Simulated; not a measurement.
# ThB6, PBE with spin-orbit coupling: a self-consistent calculation at fixed positions

Program: an electronic-structure code (development build), plane waves with its own PAW datasets. The cell matches entry 1009032 of the Crystallography Open Database, at 1.008 times its volume per atom.

## Input

Lengths are in Å, energies in eV and positions fractional. Keys for the starting density, mixing and convergence are left out.

```yaml
crystal:
  lattice:
    - [4.123544, 0.0, 0.0]
    - [0.0, 4.123544, 0.0]
    - [0.0, 0.0, 4.123544]
  atoms:
    - { symbol: Th, position: [0.5, 0.5, 0.5] }
    - { symbol: B, position: [0.293, 0.0, 0.0] }
    - { symbol: B, position: [0.0, 0.293, 0.0] }
    - { symbol: B, position: [0.707, 0.0, 0.0] }
    - { symbol: B, position: [0.0, 0.707, 0.0] }
    - { symbol: B, position: [0.0, 0.0, 0.293] }
    - { symbol: B, position: [0.0, 0.0, 0.707] }
kpoints:
  mp_grid: { grid: [5, 5, 5], shift: [0.0, 0.0, 0.0] }
magnetization:
  noncollinear: true
  spin_orbit: true
scf:
  occupations: { method: fermi_dirac, width: 0.1126 }
hamiltonian:
  pseudopotentials: { kind: paw_fr }
  xc: pbe
basis:
  ecutwfc: 420
```

## Result

- Free energy: -14245.4951 eV per cell, -2035.0707 eV per atom (its zero depends on the PAW datasets)
- Energy extrapolated to zero smearing: -14245.4536 eV per cell
- Valence electrons: 30
- k-points at the start of the run: 10
- Spin: spinor wavefunctions, with every site's spin moment under 0.01 μB

Electrons near each atom are the smooth valence density's integral over a sphere (radii in Å: Th 1.40, B 1.15). The spheres may overlap, only waves up to 11 Å⁻¹ are summed, and the values aren't ionic charges.

| Atom | Electrons |
|---|---|
| Th 1 | 8.51 |
| B 2 | 3.72 |
| B 3 | 3.72 |
| B 4 | 3.72 |
| B 5 | 3.72 |
| B 6 | 3.72 |
| B 7 | 3.72 |

Long-wave Fourier components of the smooth valence density, as its integral over the cell times exp(-iG·r), in electrons:

| h k l | d, Å | Re | Im |
|---|---|---|---|
| 0 0 1 | 4.123 | 0.73 | 0.00 |
| 0 1 0 | 4.123 | 0.73 | 0.00 |
| 1 0 0 | 4.123 | 0.73 | 0.00 |
| 0 1 1 | 2.916 | 4.85 | 0.00 |
| 0 1 -1 | 2.916 | 4.85 | 0.00 |
| 1 0 1 | 2.916 | 4.85 | 0.00 |
| 1 0 -1 | 2.916 | 4.85 | 0.00 |
| 1 1 0 | 2.916 | 4.85 | 0.00 |
| 1 -1 0 | 2.916 | 4.85 | 0.00 |
| 1 1 1 | 2.381 | -3.65 | 0.00 |
| 1 1 -1 | 2.381 | -3.65 | 0.00 |
| 1 -1 1 | 2.381 | -3.65 | 0.00 |
| 1 -1 -1 | 2.381 | -3.65 | 0.00 |
| 0 0 2 | 2.062 | 2.71 | 0.00 |

This state isn't known to be the ground state.
